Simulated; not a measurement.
# O2Cl2Ti2, PBE: a self-consistent calculation at fixed positions

Program: an electronic-structure code (development build), plane waves with its own PAW datasets. The cell is strained, with displaced atoms. It was generated, and needn't be a real material.

## Input

Lengths are in Å, energies in eV and positions fractional. Keys for the starting density, mixing and convergence are left out.

```yaml
crystal:
  lattice:
    - [3.863664, 0.005228, -0.002414]
    - [0.004641, 3.423886, 0.005395]
    - [-0.00513, 0.012913, 8.190994]
  atoms:
    - { symbol: O, position: [0.768881, 0.763016, 0.935274] }
    - { symbol: O, position: [0.231341, 0.259652, 0.026229] }
    - { symbol: Cl, position: [0.277211, 0.233024, 0.665405] }
    - { symbol: Cl, position: [0.777913, 0.78662, 0.331804] }
    - { symbol: Ti, position: [0.27245, 0.792948, 0.873209] }
    - { symbol: Ti, position: [0.758412, 0.266316, 0.129248] }
kpoints:
  mp_grid: { grid: [5, 5, 3], shift: [0.0, 0.0, 0.5] }
magnetization:
  spin_polarized: false
scf:
  occupations: { method: fermi_dirac }
  lower_state_search: "off"
hamiltonian:
  pseudopotentials: { kind: paw }
  xc: pbe
basis:
  ecutwfc: 420
```

## Result

- Free energy: -8301.2749 eV per cell, -1383.5458 eV per atom (its zero depends on the PAW datasets)
- Energy extrapolated to zero smearing: -8301.1528 eV per cell
- Valence electrons: 50
- k-points at the start of the run: 38
- Spin: not polarised

Electrons near each atom are the smooth valence density's integral over a sphere (radii in Å: O 0.95, Cl 1.28, Ti 1.40). The spheres may overlap, only waves up to 11 Å⁻¹ are summed, and the values aren't ionic charges.

| Atom | Electrons |
|---|---|
| O 1 | 5.69 |
| O 2 | 5.71 |
| Cl 3 | 6.28 |
| Cl 4 | 6.27 |
| Ti 5 | 11.29 |
| Ti 6 | 10.97 |

Long-wave Fourier components of the smooth valence density, as its integral over the cell times exp(-iG·r), in electrons:

| h k l | d, Å | Re | Im |
|---|---|---|---|
| 0 0 1 | 8.191 | 19.8 | 1.19 |
| 0 0 2 | 4.096 | 2.94 | 2.00 |
| 1 0 0 | 3.864 | 0.49 | 0.14 |
| 1 0 -1 | 3.496 | -15.4 | 1.99 |
| 1 0 1 | 3.493 | 16.6 | -2.52 |
| 0 1 0 | 3.424 | 2.83 | -0.38 |
| 0 1 1 | 3.163 | -6.36 | 1.47 |
| 0 1 -1 | 3.155 | 7.01 | -2.11 |
| 1 0 -2 | 2.812 | -3.03 | -1.25 |
| 1 0 2 | 2.809 | 4.62 | -1.65 |
| 0 0 3 | 2.730 | 1.25 | 2.34 |
| 0 1 2 | 2.631 | -22.3 | 2.08 |
| 0 1 -2 | 2.623 | 21.1 | -3.89 |
| 1 1 0 | 2.566 | -0.97 | -1.78 |

This state isn't known to be the ground state.
